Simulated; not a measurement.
# PrCsS2, PBE: a self-consistent calculation at fixed positions

Program: an electronic-structure code (development build), plane waves with its own PAW datasets. The cell is a known structure type with other elements put in, at an estimated volume. It was generated, and needn't be a real material.

## Input

Lengths are in Å, energies in eV and positions fractional. Keys for the starting density, mixing and convergence are left out.

```yaml
crystal:
  lattice:
    - [2.164958, 3.749816, 0.0]
    - [-2.164958, 3.749816, 0.0]
    - [0.0, -2.499877, 7.536512]
  atoms:
    - { symbol: Pr, position: [0.5, 0.5, 0.5] }
    - { symbol: Cs, position: [0.0, 0.0, 0.0] }
    - { symbol: S, position: [0.23618, 0.23618, 0.70854] }
    - { symbol: S, position: [0.76382, 0.76382, 0.29146] }
kpoints:
  mp_grid: { grid: [5, 5, 3], shift: [0.0, 0.0, 0.0] }
magnetization:
  spin_polarized: false
scf:
  occupations: { method: methfessel_paxton, width: 0.1619 }
  lower_state_search: "off"
hamiltonian:
  pseudopotentials: { kind: paw }
  xc: pbe
basis:
  ecutwfc: 420
```

## Result

- Free energy: -14415.4327 eV per cell, -3603.8582 eV per atom (its zero depends on the PAW datasets)
- Energy extrapolated to zero smearing: -14415.4223 eV per cell
- Valence electrons: 34
- k-points at the start of the run: 24
- Spin: not polarised

Electrons near each atom are the smooth valence density's integral over a sphere (radii in Å: Pr 1.40, Cs 1.40, S 1.32). The spheres may overlap, only waves up to 11 Å⁻¹ are summed, and the values aren't ionic charges.

| Atom | Electrons |
|---|---|
| Pr 1 | 10.30 |
| Cs 2 | 6.73 |
| S 3 | 5.32 |
| S 4 | 5.32 |

Long-wave Fourier components of the smooth valence density, as its integral over the cell times exp(-iG·r), in electrons:

| h k l | d, Å | Re | Im |
|---|---|---|---|
| 0 0 1 | 7.537 | -6.46 | 0.00 |
| 0 0 2 | 3.768 | 5.26 | 0.00 |
| 0 1 0 | 3.699 | -2.20 | 0.00 |
| 1 1 -1 | 3.699 | -2.20 | 0.00 |
| 1 0 0 | 3.699 | -2.20 | 0.00 |
| 0 1 -1 | 3.559 | 4.07 | 0.00 |
| 1 1 0 | 3.559 | 4.07 | 0.00 |
| 1 0 -1 | 3.559 | 4.07 | 0.00 |
| 0 1 1 | 3.125 | 14.6 | 0.00 |
| 1 1 -2 | 3.125 | 14.6 | 0.00 |
| 1 0 1 | 3.125 | 14.6 | 0.00 |
| 0 1 -2 | 2.886 | -0.46 | 0.00 |
| 1 1 1 | 2.886 | -0.46 | 0.00 |
| 1 0 -2 | 2.886 | -0.46 | 0.00 |

This state isn't known to be the ground state.
